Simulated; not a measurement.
# CuFeNi2, r2SCANh: a self-consistent calculation at fixed positions

Program: an electronic-structure code (development build), plane waves with its own PAW datasets. The cell is a known structure type with other elements put in, at an estimated volume. It was generated, and needn't be a real material.

## Input

Lengths are in Å, energies in eV and positions fractional. Keys for the starting density, mixing and convergence are left out.

```yaml
crystal:
  lattice:
    - [0.808646, -3.079079, 0.0]
    - [0.0, 1.645722, -2.725119]
    - [5.457809, 3.079079, 0.0]
  atoms:
    - { symbol: Cu, position: [0.0, 0.0, 0.0] }
    - { symbol: Fe, position: [0.5, 0.5, 0.5] }
    - { symbol: Ni, position: [0.1111, 0.8889, 0.3333] }
    - { symbol: Ni, position: [0.8889, 0.1111, 0.6667] }
kpoints:
  mp_grid: { grid: [4, 4, 2], shift: [0, 0, 0] }
magnetization:
  spin_polarized: false
scf:
  occupations: { method: fermi_dirac }
hamiltonian:
  pseudopotentials: { kind: paw }
  xc: r2scanh
basis:
  ecutwfc: 500
```

## Result

The hybrid ran on the mesh above. Its free energy and density were then corrected to a 7×7×3 mesh, by adding the change that an r2SCAN run showed between the two meshes.

- Free energy: -22795.4875 eV per cell, -5698.8719 eV per atom (its zero depends on the PAW datasets)
- Valence electrons: 71
- k-points at the start of the run: 14
- Spin: not polarised

Electrons near each atom are the smooth valence density's integral over a sphere (radii in Å: Cu 1.40, Fe 1.40, Ni 1.38). The spheres may overlap, only waves up to 11 Å⁻¹ are summed, and the values aren't ionic charges.

| Atom | Electrons |
|---|---|
| Cu 1 | 19.09 |
| Fe 2 | 17.16 |
| Ni 3 | 18.66 |
| Ni 4 | 18.66 |

Long-wave Fourier components of the smooth valence density, as its integral over the cell times exp(-iG·r), in electrons:

| h k l | d, Å | Re | Im |
|---|---|---|---|
| 0 0 1 | 5.991 | -13.6 | 0.00 |
| 0 0 2 | 2.995 | 12.5 | 0.00 |
| 0 1 0 | 2.725 | 23.0 | 0.00 |
| 1 0 0 | 2.725 | 23.0 | 0.00 |
| 1 -1 -1 | 2.725 | 23.0 | 0.00 |
| 0 1 1 | 2.636 | 28.7 | 0.00 |
| 1 0 -1 | 2.636 | 28.7 | 0.00 |
| 1 -1 0 | 2.636 | 28.7 | 0.00 |
| 0 1 -1 | 2.350 | 0.18 | 0.00 |
| 1 0 1 | 2.350 | 0.18 | 0.00 |
| 1 -1 -2 | 2.350 | 0.18 | 0.00 |
| 0 1 2 | 2.188 | -18.0 | 0.00 |
| 1 0 -2 | 2.188 | -18.0 | 0.00 |
| 1 -1 1 | 2.188 | -18.1 | 0.00 |

This state isn't known to be the ground state.
